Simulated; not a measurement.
# SiCl4, a composed functional: a self-consistent calculation at fixed positions

Program: an electronic-structure code (development build), plane waves with its own PAW datasets. The system is an isolated atom, molecule or cluster in a periodic box.

## Input

Lengths are in Å, energies in eV and positions fractional. Keys for the starting density, mixing and convergence are left out.

```yaml
crystal:
  lattice:
    - [13.515402, 0.0, 0.0]
    - [0.0, 13.852904, 0.0]
    - [0.0, 0.0, 13.321147]
  atoms:
    - { symbol: Si, position: [0.536061645, 0.50808623, 0.545427834] }
    - { symbol: Cl, position: [0.585863389, 0.372055692, 0.613092475] }
    - { symbol: Cl, position: [0.381346562, 0.526767563, 0.575063088] }
    - { symbol: Cl, position: [0.618653438, 0.627944308, 0.611463392] }
    - { symbol: Cl, position: [0.561201151, 0.504542035, 0.386907525] }
kpoints:
  mp_grid: { grid: [1, 1, 1], shift: [0.0, 0.0, 0.0] }
magnetization:
  spin_polarized: false
scf:
  occupations: { method: fixed }
  lower_state_search: "off"
hamiltonian:
  pseudopotentials: { kind: paw }
  xc: { exchange: { pbe: 0.28, rpbe: 0.72 }, correlation: pbe }
basis:
  ecutwfc: 420
```

## Result

- Free energy: -4972.8410 eV per cell, -994.5682 eV per atom (its zero depends on the PAW datasets)
- Valence electrons: 32
- k-points at the start of the run: 1
- Spin: not polarised

Electrons near each atom are the smooth valence density's integral over a sphere (radii in Å: Si 1.40, Cl 1.28). The spheres may overlap, only waves up to 11 Å⁻¹ are summed, and the values aren't ionic charges.

| Atom | Electrons |
|---|---|
| Si 1 | 3.63 |
| Cl 2 | 6.17 |
| Cl 3 | 6.20 |
| Cl 4 | 6.18 |
| Cl 5 | 6.20 |

Long-wave Fourier components of the smooth valence density, as its integral over the cell times exp(-iG·r), in electrons:

| h k l | d, Å | Re | Im |
|---|---|---|---|
| 0 1 0 | 13.853 | -26.5 | 1.51 |
| 1 0 0 | 13.515 | -25.6 | 6.84 |
| 0 0 1 | 13.321 | -24.9 | 8.46 |
| 1 1 0 | 9.674 | 21.2 | -4.83 |
| 1 -1 0 | 9.674 | 21.5 | -3.70 |
| 0 1 1 | 9.602 | 20.4 | -6.83 |
| 0 1 -1 | 9.602 | 21.2 | 4.21 |
| 1 0 1 | 9.487 | 18.3 | -10.5 |
| 1 0 -1 | 9.487 | 21.6 | 1.34 |
| 1 1 1 | 7.828 | -16.6 | 6.83 |
| 1 1 -1 | 7.828 | -16.7 | -0.30 |
| 1 -1 1 | 7.828 | -16.5 | 5.91 |
| 1 -1 -1 | 7.828 | -17.0 | -1.63 |
| 0 2 0 | 6.926 | 14.3 | -2.65 |

This state isn't known to be the ground state.
